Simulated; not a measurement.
# La2C2N4S2, PBE: a self-consistent calculation at fixed positions

Program: an electronic-structure code (development build), plane waves with its own PAW datasets. The cell is a known structure type with other elements put in, at an estimated volume. It was generated, and needn't be a real material.

## Input

Lengths are in Å, energies in eV and positions fractional. Keys for the starting density, mixing and convergence are left out.

```yaml
crystal:
  lattice:
    - [5.185519, 0.0, 0.0]
    - [0.0, 3.92095, 0.0]
    - [-1.368981, 0.0, 7.210638]
  atoms:
    - { symbol: La, position: [0.82426, 0.25, 0.26333] }
    - { symbol: La, position: [0.17574, 0.75, 0.73667] }
    - { symbol: C, position: [0.6521, 0.25, 0.6412] }
    - { symbol: C, position: [0.3479, 0.75, 0.3588] }
    - { symbol: "N", position: [0.5671, 0.75, 0.3405] }
    - { symbol: "N", position: [0.4329, 0.25, 0.6595] }
    - { symbol: S, position: [0.74424, 0.75, 0.95653] }
    - { symbol: S, position: [0.25576, 0.25, 0.04347] }
    - { symbol: "N", position: [0.1213, 0.75, 0.3814] }
    - { symbol: "N", position: [0.8787, 0.25, 0.6186] }
kpoints:
  mp_grid: { grid: [4, 5, 3], shift: [0.5, 0.5, 0.5] }
magnetization:
  spin_polarized: false
scf:
  occupations: { method: fermi_dirac }
  lower_state_search: "off"
hamiltonian:
  pseudopotentials: { kind: paw }
  xc: pbe
basis:
  ecutwfc: 420
```

## Result

- Free energy: -16348.9810 eV per cell, -1634.8981 eV per atom (its zero depends on the PAW datasets)
- Energy extrapolated to zero smearing: -16348.8886 eV per cell
- Valence electrons: 62
- k-points at the start of the run: 18
- Spin: not polarised

Electrons near each atom are the smooth valence density's integral over a sphere (radii in Å: La 1.40, C 1.06, N 1.02, S 1.32). The spheres may overlap, only waves up to 11 Å⁻¹ are summed, and the values aren't ionic charges.

| Atom | Electrons |
|---|---|
| La 1 | 8.24 |
| La 2 | 8.24 |
| C 3 | 5.52 |
| C 4 | 5.52 |
| N 5 | 5.48 |
| N 6 | 5.48 |
| S 7 | 5.17 |
| S 8 | 5.17 |
| N 9 | 5.41 |
| N 10 | 5.41 |

Long-wave Fourier components of the smooth valence density, as its integral over the cell times exp(-iG·r), in electrons:

| h k l | d, Å | Re | Im |
|---|---|---|---|
| 0 0 1 | 7.211 | -7.90 | 0.00 |
| 1 0 0 | 5.095 | 1.05 | 0.00 |
| 1 0 -1 | 4.583 | -4.01 | 0.00 |
| 1 0 1 | 3.837 | 4.75 | 0.00 |
| 0 0 2 | 3.605 | -8.28 | 0.00 |
| 0 1 1 | 3.445 | 3.90 | 0.00 |
| 0 1 -1 | 3.445 | -3.90 | 0.00 |
| 1 0 -2 | 3.242 | -2.03 | 0.00 |
| 1 1 0 | 3.107 | 7.66 | 0.00 |
| 1 -1 0 | 3.107 | -7.66 | 0.00 |
| 1 1 -1 | 2.979 | -2.40 | 0.00 |
| 1 -1 -1 | 2.979 | 2.40 | 0.00 |
| 1 1 1 | 2.742 | -15.2 | 0.00 |
| 1 -1 1 | 2.742 | 15.2 | 0.00 |

This state isn't known to be the ground state.
